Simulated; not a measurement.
# Ge2Rh4O8, BLYP: a self-consistent calculation at fixed positions

Program: an electronic-structure code (development build), plane waves with its own PAW datasets. The cell is a known structure type with other elements put in, at an estimated volume. It was generated, and needn't be a real material.

## Input

Lengths are in Å, energies in eV and positions fractional. Keys for the starting density, mixing and convergence are left out.

```yaml
crystal:
  lattice:
    - [0.0, 5.77454143, 0.0]
    - [5.01894725, -2.88727122, 0.0]
    - [0.0, 0.0, -4.52355738]
  atoms:
    - { symbol: Ge, position: [0.3309, 0.6618, 0.1462] }
    - { symbol: Ge, position: [0.6691, 0.3382, 0.8538] }
    - { symbol: Rh, position: [0.0, 0.0, 0.5] }
    - { symbol: Rh, position: [0.5, 0.0, 0.5] }
    - { symbol: Rh, position: [0.5, 0.5, 0.5] }
    - { symbol: Rh, position: [0.0, 0.5, 0.5] }
    - { symbol: O, position: [0.8292, 0.6584, 0.7781] }
    - { symbol: O, position: [0.1708, 0.3416, 0.2219] }
    - { symbol: O, position: [0.3337, 0.6674, 0.7837] }
    - { symbol: O, position: [0.6663, 0.3326, 0.2163] }
    - { symbol: O, position: [0.347, 0.1728, 0.7804] }
    - { symbol: O, position: [0.1742, 0.8272, 0.2196] }
    - { symbol: O, position: [0.653, 0.8272, 0.2196] }
    - { symbol: O, position: [0.8258, 0.1728, 0.7804] }
kpoints:
  mp_grid: { grid: [4, 4, 4], shift: [0.0, 0.0, 0.0] }
magnetization:
  spin_polarized: false
scf:
  occupations: { method: cold, width: 0.136 }
  lower_state_search: "off"
hamiltonian:
  pseudopotentials: { kind: paw }
  xc: blyp
basis:
  ecutwfc: 420
```

## Result

- Free energy: -38806.9560 eV per cell, -2771.9254 eV per atom (its zero depends on the PAW datasets)
- Energy extrapolated to zero smearing: -38806.9514 eV per cell
- Valence electrons: 144
- k-points at the start of the run: 24
- Spin: not polarised

Electrons near each atom are the smooth valence density's integral over a sphere (radii in Å: Ge 1.40, Rh 1.40, O 0.95). The spheres may overlap, only waves up to 11 Å⁻¹ are summed, and the values aren't ionic charges.

| Atom | Electrons |
|---|---|
| Ge 1 | 17.33 |
| Ge 2 | 17.33 |
| Rh 3 | 16.39 |
| Rh 4 | 16.98 |
| Rh 5 | 17.01 |
| Rh 6 | 17.01 |
| O 7 | 5.91 |
| O 8 | 5.91 |
| O 9 | 5.94 |
| O 10 | 5.94 |
| O 11 | 5.91 |
| O 12 | 5.91 |
| O 13 | 5.91 |
| O 14 | 5.91 |

Long-wave Fourier components of the smooth valence density, as its integral over the cell times exp(-iG·r), in electrons:

| h k l | d, Å | Re | Im |
|---|---|---|---|
| 0 1 0 | 5.019 | -13.5 | 0.00 |
| 1 0 0 | 5.005 | -12.9 | 0.00 |
| 1 -1 0 | 5.005 | -12.9 | 0.00 |
| 0 0 1 | 4.524 | -32.4 | 0.00 |
| 0 1 1 | 3.360 | 7.72 | 0.00 |
| 0 1 -1 | 3.360 | -20.8 | 0.00 |
| 1 0 1 | 3.356 | -21.2 | 0.00 |
| 1 0 -1 | 3.356 | 8.58 | 0.00 |
| 1 -1 1 | 3.356 | 8.58 | 0.00 |
| 1 -1 -1 | 3.356 | -21.2 | 0.00 |
| 1 1 0 | 2.895 | 18.9 | 0.00 |
| 1 -2 0 | 2.895 | 18.9 | 0.00 |
| 2 -1 0 | 2.887 | 19.0 | 0.00 |
| 0 2 0 | 2.510 | 12.5 | 0.00 |

This state isn't known to be the ground state.
